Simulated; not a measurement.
# Te2Ge2Mo2, a composed functional: a self-consistent calculation at fixed positions

Program: an electronic-structure code (development build), plane waves with its own PAW datasets. The cell is a known structure type with other elements put in, then strained and with its atoms displaced. It was generated, and needn't be a real material.

## Input

Lengths are in Å, energies in eV and positions fractional. Keys for the starting density, mixing and convergence are left out.

```yaml
crystal:
  lattice:
    - [3.847385, -0.106947, -0.042553]
    - [-0.106947, 3.907231, -0.000682]
    - [-0.091222, -0.001463, 8.197179]
  atoms:
    - { symbol: Te, position: [0.0035, 0.490372, 0.627929] }
    - { symbol: Te, position: [0.498975, 0.994123, 0.373397] }
    - { symbol: Ge, position: [0.00593, 0.996523, 0.997224] }
    - { symbol: Ge, position: [0.507484, 0.507834, 0.002718] }
    - { symbol: Mo, position: [0.994924, 0.495592, 0.270009] }
    - { symbol: Mo, position: [0.501925, 0.003867, 0.730673] }
kpoints:
  mp_grid: { grid: [5, 5, 3], shift: [0.0, 0.5, 0.0] }
magnetization:
  spin_polarized: false
scf:
  occupations: { method: fermi_dirac }
  lower_state_search: "off"
hamiltonian:
  pseudopotentials: { kind: paw }
  xc: { exchange: r2scan, correlation: pbe }
basis:
  ecutwfc: 500
```

## Result

- Free energy: -32525.4013 eV per cell, -5420.9002 eV per atom (its zero depends on the PAW datasets)
- Energy extrapolated to zero smearing: -32525.2787 eV per cell
- Valence electrons: 88
- k-points at the start of the run: 38
- Spin: not polarised

Electrons near each atom are the smooth valence density's integral over a sphere (radii in Å: Te 1.40, Ge 1.40, Mo 1.40). The spheres may overlap, only waves up to 11 Å⁻¹ are summed, and the values aren't ionic charges.

| Atom | Electrons |
|---|---|
| Te 1 | 14.24 |
| Te 2 | 14.24 |
| Ge 3 | 12.88 |
| Ge 4 | 12.89 |
| Mo 5 | 12.44 |
| Mo 6 | 12.45 |

Long-wave Fourier components of the smooth valence density, as its integral over the cell times exp(-iG·r), in electrons:

| h k l | d, Å | Re | Im |
|---|---|---|---|
| 0 0 1 | 8.196 | 2.69 | 0.10 |
| 0 0 2 | 4.098 | 2.37 | 0.10 |
| 0 1 0 | 3.903 | 0.03 | 0.00 |
| 1 0 0 | 3.842 | 0.00 | 0.21 |
| 0 1 -1 | 3.525 | -0.75 | -1.91 |
| 0 1 1 | 3.522 | 0.71 | 3.85 |
| 1 0 -1 | 3.509 | -0.29 | 2.40 |
| 1 0 1 | 3.450 | 0.34 | -1.81 |
| 1 0 -2 | 2.834 | 0.02 | 13.4 |
| 0 1 -2 | 2.828 | 1.00 | -13.8 |
| 0 1 2 | 2.824 | -0.72 | 15.9 |
| 1 -1 0 | 2.817 | -13.4 | 0.34 |
| 1 0 2 | 2.772 | -0.27 | -13.6 |
| 0 0 3 | 2.732 | 35.8 | -0.18 |

This state isn't known to be the ground state.
